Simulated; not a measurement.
# Ni2Th, PBE0: a self-consistent calculation at fixed positions

Program: an electronic-structure code (development build), plane waves with its own PAW datasets. The cell matches entry 2310903 of the Crystallography Open Database, at 0.990 times its volume per atom.

## Input

Lengths are in Å, energies in eV and positions fractional. Keys for the starting density, mixing and convergence are left out.

```yaml
crystal:
  lattice:
    - [1.968082, 3.408818, 0.0]
    - [-1.968082, 3.408818, 0.0]
    - [0.0, 0.0, 3.816584]
  atoms:
    - { symbol: Ni, position: [0.3333, 0.3334, 0.5], spin: 2.0 }
    - { symbol: Ni, position: [0.6666, 0.6667, 0.5], spin: 2.0 }
    - { symbol: Th, position: [0.0, 0.0, 0.0] }
kpoints:
  mp_grid: { grid: [5, 5, 5], shift: [0, 0, 0] }
magnetization:
  spin_polarized: true
scf:
  occupations: { method: fermi_dirac, width: 0.059 }
hamiltonian:
  pseudopotentials: { kind: paw }
  xc: pbe0
basis:
  ecutwfc: 420
```

## Result

- Free energy: -24908.8893 eV per cell, -8302.9631 eV per atom (its zero depends on the PAW datasets)
- Energy extrapolated to zero smearing: -24908.8881 eV per cell
- Valence electrons: 48
- k-points at the start of the run: 27
- Spin: collinear
- Total spin moment of the cell: about 0.9 μB

Electrons near each atom are the smooth valence density's integral over a sphere (radii in Å: Ni 1.38, Th 1.40). The spheres may overlap, only waves up to 11 Å⁻¹ are summed, and the values aren't ionic charges. The spin moments are the program's own, from other spheres that don't overlap.

| Atom | Electrons | Spin moment, μB |
|---|---|---|
| Ni 1 | 18.08 | 0.56 |
| Ni 2 | 18.10 | 0.47 |
| Th 3 | 8.54 | -0.02 |

Long-wave Fourier components of the smooth valence density, as its integral over the cell times exp(-iG·r), in electrons:

| h k l | d, Å | Re | Im |
|---|---|---|---|
| 0 0 1 | 3.817 | -24.5 | 0.00 |
| 0 1 0 | 3.409 | -9.68 | 0.02 |
| 1 0 0 | 3.409 | -9.68 | 0.01 |
| 1 1 0 | 3.409 | -9.66 | 0.01 |
| 0 1 1 | 2.542 | 15.0 | -0.02 |
| 0 1 -1 | 2.542 | 15.0 | -0.02 |
| 1 0 1 | 2.542 | 15.0 | -0.01 |
| 1 0 -1 | 2.542 | 15.0 | -0.01 |
| 1 1 1 | 2.542 | 15.0 | -0.01 |
| 1 1 -1 | 2.542 | 15.0 | -0.01 |
| 1 -1 0 | 1.968 | 21.6 | 0.01 |
| 1 2 0 | 1.968 | 21.6 | -0.01 |
| 2 1 0 | 1.968 | 21.6 | 0.00 |
| 0 0 2 | 1.908 | 20.7 | 0.00 |

This state isn't known to be the ground state.
